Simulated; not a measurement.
# Li4Si2Ba2SnTaO3, a composed functional: a self-consistent calculation at fixed positions

Program: an electronic-structure code (development build), plane waves with its own PAW datasets. The cell is a stack of two films. It was generated, and needn't be a real material.

## Input

Lengths are in Å, energies in eV and positions fractional. Keys for the starting density, mixing and convergence are left out.

```yaml
crystal:
  lattice:
    - [5.701286, 0.229935, -0.057824]
    - [0.168869, 4.490439, -0.032399]
    - [-0.104627, -0.079821, 11.006499]
  atoms:
    - { symbol: Li, position: [0.594414, 0.919679, 0.273258] }
    - { symbol: Li, position: [0.580844, 0.874122, 0.652231] }
    - { symbol: Li, position: [0.379136, 0.359738, 0.262286] }
    - { symbol: Li, position: [0.372951, 0.422657, 0.663516] }
    - { symbol: Si, position: [0.282997, 0.866753, 0.470524] }
    - { symbol: Si, position: [0.69422, 0.436494, 0.095006] }
    - { symbol: Ba, position: [0.101418, 0.864091, 0.110995] }
    - { symbol: Ba, position: [0.936549, 0.376509, 0.463586] }
    - { symbol: Sn, position: [0.413956, 0.702924, 0.838398] }
    - { symbol: Ta, position: [0.897337, 0.196518, 0.793394] }
    - { symbol: O, position: [0.175651, 0.221529, 0.925715] }
    - { symbol: O, position: [0.889078, 0.695857, 0.816341] }
    - { symbol: O, position: [0.675583, 0.229387, 0.93084] }
kpoints:
  mp_grid: { grid: [3, 4, 2], shift: [0.0, 0.5, 0.0] }
magnetization:
  spin_polarized: false
scf:
  occupations: { method: gaussian, width: 0.0183 }
  lower_state_search: "off"
hamiltonian:
  pseudopotentials: { kind: paw }
  xc: { exchange: rpbe, correlation: lda }
basis:
  ecutwfc: 420
```

## Result

- Free energy: -32033.5507 eV per cell, -2464.1193 eV per atom (its zero depends on the PAW datasets)
- Energy extrapolated to zero smearing: -32033.5505 eV per cell
- Valence electrons: 85
- k-points at the start of the run: 12
- Spin: not polarised

Electrons near each atom are the smooth valence density's integral over a sphere (radii in Å: Li 1.40, Si 1.40, Ba 1.40, Sn 1.40, Ta 1.40, O 0.95). The spheres may overlap, only waves up to 11 Å⁻¹ are summed, and the values aren't ionic charges.

| Atom | Electrons |
|---|---|
| Li 1 | 2.58 |
| Li 2 | 2.87 |
| Li 3 | 2.64 |
| Li 4 | 2.86 |
| Si 5 | 3.12 |
| Si 6 | 3.13 |
| Ba 7 | 7.42 |
| Ba 8 | 7.46 |
| Sn 9 | 12.09 |
| Ta 10 | 10.96 |
| O 11 | 5.56 |
| O 12 | 5.58 |
| O 13 | 5.65 |

Long-wave Fourier components of the smooth valence density, as its integral over the cell times exp(-iG·r), in electrons:

| h k l | d, Å | Re | Im |
|---|---|---|---|
| 0 0 1 | 11.004 | 17.1 | 22.1 |
| 1 0 0 | 5.688 | 5.22 | 1.18 |
| 0 0 2 | 5.502 | -6.04 | 19.6 |
| 1 0 -1 | 5.092 | 3.91 | -0.30 |
| 1 0 1 | 5.014 | -5.45 | -0.84 |
| 0 1 0 | 4.480 | -0.90 | -2.92 |
| 0 1 -1 | 4.168 | 3.07 | 2.02 |
| 0 1 1 | 4.130 | 3.47 | -2.29 |
| 1 0 -2 | 3.992 | 6.38 | -3.30 |
| 1 0 2 | 3.918 | 2.39 | -3.66 |
| 0 0 3 | 3.668 | -20.2 | -1.66 |
| 1 1 0 | 3.660 | 10.9 | -10.9 |
| 1 1 -1 | 3.497 | 2.53 | -5.12 |
| 0 1 -2 | 3.497 | -4.73 | -4.53 |

This state isn't known to be the ground state.
